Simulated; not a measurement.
# Fe8Sb8Se8Ni, a composed functional: a self-consistent calculation at fixed positions

Program: an electronic-structure code (development build), plane waves with its own PAW datasets. The cell is a crystal's, with a point defect. It was generated, and needn't be a real material.

## Input

Lengths are in Å, energies in eV and positions fractional. Keys for the starting density, mixing and convergence are left out.

```yaml
crystal:
  lattice:
    - [6.307836, 6.217928, -0.075262]
    - [-6.394114, 6.305515, 0.03021]
    - [2.34362, -0.037681, 5.767674]
  atoms:
    - { symbol: Fe, position: [0.854863, 0.156576, 0.300328] }
    - { symbol: Fe, position: [0.352626, 0.65264, 0.298244] }
    - { symbol: Fe, position: [0.404049, 0.108276, 0.20124] }
    - { symbol: Fe, position: [0.904795, 0.602563, 0.200991] }
    - { symbol: Fe, position: [0.644371, 0.342182, 0.696203] }
    - { symbol: Fe, position: [0.142309, 0.84173, 0.700482] }
    - { symbol: Fe, position: [0.089388, 0.389874, 0.795239] }
    - { symbol: Fe, position: [0.59399, 0.894204, 0.799118] }
    - { symbol: Sb, position: [0.643042, 0.490327, 0.131192] }
    - { symbol: Sb, position: [0.137924, 0.988031, 0.130254] }
    - { symbol: Sb, position: [0.238588, 0.395197, 0.378342] }
    - { symbol: Sb, position: [0.738684, 0.887095, 0.36978] }
    - { symbol: Sb, position: [0.861963, 0.017773, 0.865548] }
    - { symbol: Sb, position: [0.362023, 0.507341, 0.862928] }
    - { symbol: Sb, position: [0.261717, 0.108361, 0.635878] }
    - { symbol: Sb, position: [0.760837, 0.612695, 0.632285] }
    - { symbol: Se, position: [0.89448, 0.250869, 0.662589] }
    - { symbol: Se, position: [0.393893, 0.748974, 0.666888] }
    - { symbol: Se, position: [0.497388, 0.143415, 0.830251] }
    - { symbol: Se, position: [0.998229, 0.642954, 0.835975] }
    - { symbol: Se, position: [0.602169, 0.249673, 0.337213] }
    - { symbol: Se, position: [0.104489, 0.747758, 0.331195] }
    - { symbol: Se, position: [0.999547, 0.354836, 0.162052] }
    - { symbol: Se, position: [0.500906, 0.850523, 0.16359] }
    - { symbol: Ni, position: [0.537048, 0.557569, 0.490566] }
kpoints:
  mp_grid: { grid: [2, 2, 3], shift: [0.5, 0.5, 0.5] }
magnetization:
  spin_polarized: false
scf:
  occupations: { method: fermi_dirac }
  lower_state_search: "off"
hamiltonian:
  pseudopotentials: { kind: paw }
  xc:
    exchange: { pbe: { weight: 1.0, kappa: 0.932, mu: 0.1226 } }
    correlation: pbesol
basis:
  ecutwfc: 420
```

## Result

- Free energy: -136060.4451 eV per cell, -5442.4178 eV per atom (its zero depends on the PAW datasets)
- Energy extrapolated to zero smearing: -136060.3527 eV per cell
- Valence electrons: 394
- k-points at the start of the run: 6
- Spin: not polarised

Electrons near each atom are the smooth valence density's integral over a sphere (radii in Å: Fe 1.40, Sb 1.40, Se 1.40, Ni 1.38). The spheres may overlap, only waves up to 11 Å⁻¹ are summed, and the values aren't ionic charges.

| Atom | Electrons |
|---|---|
| Fe 1 | 16.02 |
| Fe 2 | 16.10 |
| Fe 3 | 15.94 |
| Fe 4 | 16.06 |
| Fe 5 | 16.05 |
| Fe 6 | 16.00 |
| Fe 7 | 16.06 |
| Fe 8 | 16.00 |
| Sb 9 | 13.41 |
| Sb 10 | 13.08 |
| Sb 11 | 13.09 |
| Sb 12 | 13.07 |
| Sb 13 | 13.07 |
| Sb 14 | 13.14 |
| Sb 15 | 13.08 |
| Sb 16 | 13.21 |
| Se 17 | 15.27 |
| Se 18 | 15.63 |
| Se 19 | 15.20 |
| Se 20 | 15.18 |
| Se 21 | 15.26 |
| Se 22 | 15.21 |
| Se 23 | 15.20 |
| Se 24 | 15.16 |
| Ni 25 | 18.76 |

Long-wave Fourier components of the smooth valence density, as the integral over the cell of the density times exp(-iG·r), in electrons:

| h k l | d, Å | Re | Im |
|---|---|---|---|
| 0 1 0 | 8.634 | -17.6 | 5.53 |
| 1 0 0 | 8.548 | -16.0 | 4.42 |
| 1 1 0 | 6.261 | 13.7 | -9.96 |
| 1 -1 0 | 5.903 | -30.0 | 2.28 |
| 0 0 1 | 5.787 | -18.0 | 0.63 |
| 0 1 -1 | 5.566 | 14.4 | -7.11 |
| 1 0 1 | 5.508 | 17.5 | -3.18 |
| 1 -1 1 | 5.201 | -16.3 | -3.61 |
| 0 2 0 | 4.317 | -8.61 | -11.9 |
| 1 0 -1 | 4.298 | 15.3 | -4.17 |
| 0 1 1 | 4.292 | 17.1 | -2.61 |
| 2 0 0 | 4.274 | 33.8 | -5.77 |
| 1 1 -1 | 4.266 | -35.8 | 7.35 |
| 1 1 1 | 4.234 | -35.5 | 4.37 |

This state isn't known to be the ground state. Spin polarisation was switched off, and a magnetic state may lie much lower.
